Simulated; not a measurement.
# CdCl2, a composed functional: a self-consistent calculation at fixed positions

Program: an electronic-structure code (development build), plane waves with its own PAW datasets. The cell matches entry 1011332 of the Crystallography Open Database, at 1.023 times its volume per atom.

## Input

Lengths are in Å, energies in eV and positions fractional. Keys for the starting density, mixing and convergence are left out.

```yaml
crystal:
  lattice:
    - [6.27792688, 0.0, 0.0]
    - [5.07701892, 3.692731, 0.0]
    - [5.07701892, 1.65109477, 3.30305615]
  atoms:
    - { symbol: Cd, position: [0.0, 0.0, 0.0] }
    - { symbol: Cl, position: [0.25, 0.25, 0.25] }
    - { symbol: Cl, position: [0.75, 0.75, 0.75] }
kpoints:
  mp_grid: { grid: [5, 5, 5], shift: [0.0, 0.0, 0.0] }
magnetization:
  spin_polarized: false
scf:
  occupations: { method: tetrahedron }
  lower_state_search: "off"
hamiltonian:
  pseudopotentials: { kind: paw }
  xc: { exchange: rpbe, correlation: vwn5 }
basis:
  ecutwfc: 420
```

## Result

- Free energy: -10524.4482 eV per cell, -3508.1494 eV per atom (its zero depends on the PAW datasets)
- Valence electrons: 34
- k-points at the start of the run: 19
- Spin: not polarised

Electrons near each atom are the smooth valence density's integral over a sphere (radii in Å: Cd 1.40, Cl 1.28). The spheres may overlap, only waves up to 11 Å⁻¹ are summed, and the values aren't ionic charges.

| Atom | Electrons |
|---|---|
| Cd 1 | 18.54 |
| Cl 2 | 6.25 |
| Cl 3 | 6.25 |

Long-wave Fourier components of the smooth valence density, as its integral over the cell times exp(-iG·r), in electrons:

| h k l | d, Å | Re | Im |
|---|---|---|---|
| 1 1 1 | 5.864 | 17.6 | 0.00 |
| 1 0 0 | 3.303 | 14.2 | 0.00 |
| 0 0 1 | 3.303 | 14.2 | 0.00 |
| 0 1 0 | 3.303 | 14.2 | 0.00 |
| 0 1 1 | 3.141 | 6.28 | 0.00 |
| 1 0 1 | 3.141 | 6.28 | 0.00 |
| 1 1 0 | 3.141 | 6.28 | 0.00 |
| 2 2 2 | 2.932 | 6.45 | 0.00 |
| 1 1 2 | 2.671 | 18.3 | 0.00 |
| 2 1 1 | 2.671 | 18.3 | 0.00 |
| 1 2 1 | 2.671 | 18.3 | 0.00 |
| 1 2 2 | 2.431 | 11.4 | 0.00 |
| 2 1 2 | 2.431 | 11.4 | 0.00 |
| 2 2 1 | 2.431 | 11.4 | 0.00 |

This state isn't known to be the ground state.
